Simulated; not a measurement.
# Si3Mg3La3, a composed functional: a self-consistent calculation at fixed positions

Program: an electronic-structure code (development build), plane waves with its own PAW datasets. The cell is a known structure type with other elements put in, at an estimated volume, with no exact symmetry. It was generated, and needn't be a real material.

## Input

Lengths are in Å, energies in eV and positions fractional. Keys for the starting density, mixing and convergence are left out.

```yaml
crystal:
  lattice:
    - [3.70120895, 6.36100762, -0.01472553]
    - [-3.68781206, 6.35327378, 0.04401993]
    - [-0.03559114, 0.01024651, 4.46457956]
  atoms:
    - { symbol: Si, position: [0.663106, 0.653517, 0.482506] }
    - { symbol: Si, position: [0.348855, 0.317662, 0.533227] }
    - { symbol: Mg, position: [0.758512, 0.246958, 0.491355] }
    - { symbol: Mg, position: [0.248891, 0.991448, 0.49437] }
    - { symbol: Mg, position: [0.001524, 0.749375, 0.497688] }
    - { symbol: Si, position: [0.997141, 0.003105, 0.995344] }
    - { symbol: La, position: [0.421535, 0.581612, 0.016961] }
    - { symbol: La, position: [0.578669, 0.995982, 0.003802] }
    - { symbol: La, position: [0.993605, 0.447557, 0.995501] }
kpoints:
  mp_grid: { grid: [3, 3, 4], shift: [0.0, 0.5, 0.0] }
magnetization:
  spin_polarized: false
scf:
  occupations: { method: fermi_dirac, width: 0.0303 }
  lower_state_search: "off"
hamiltonian:
  pseudopotentials: { kind: paw }
  xc: { exchange: { pbe: 0.25, rpw86: 0.75 }, correlation: lyp }
basis:
  ecutwfc: 420
```

## Result

- Free energy: -26596.8953 eV per cell, -2955.2106 eV per atom (its zero depends on the PAW datasets)
- Energy extrapolated to zero smearing: -26596.8816 eV per cell
- Valence electrons: 75
- k-points at the start of the run: 19
- Spin: not polarised

Electrons near each atom are the smooth valence density's integral over a sphere (radii in Å: Si 1.40, Mg 1.40, La 1.40). The spheres may overlap, only waves up to 11 Å⁻¹ are summed, and the values aren't ionic charges.

| Atom | Electrons |
|---|---|
| Si 1 | 3.42 |
| Si 2 | 3.36 |
| Mg 3 | 9.05 |
| Mg 4 | 9.03 |
| Mg 5 | 9.04 |
| Si 6 | 3.26 |
| La 7 | 8.31 |
| La 8 | 8.30 |
| La 9 | 8.29 |

Long-wave Fourier components of the smooth valence density, as its integral over the cell times exp(-iG·r), in electrons:

| h k l | d, Å | Re | Im |
|---|---|---|---|
| 1 0 0 | 6.394 | 2.69 | 0.43 |
| 0 1 0 | 6.382 | 2.19 | 1.80 |
| 1 1 0 | 6.357 | 2.87 | 0.16 |
| 0 0 1 | 4.464 | -7.31 | -1.25 |
| 1 -1 0 | 3.694 | -9.58 | -6.43 |
| 0 1 1 | 3.686 | -8.04 | 0.67 |
| 1 0 -1 | 3.680 | -8.95 | -0.32 |
| 2 1 0 | 3.680 | -8.00 | 5.86 |
| 1 2 0 | 3.673 | -6.74 | -6.23 |
| 1 1 1 | 3.661 | -9.87 | -0.35 |
| 1 1 -1 | 3.645 | -8.63 | 1.83 |
| 1 0 1 | 3.641 | -8.07 | 0.83 |
| 0 1 -1 | 3.631 | -9.17 | 0.72 |
| 2 0 0 | 3.197 | 2.22 | 1.04 |

This state isn't known to be the ground state.
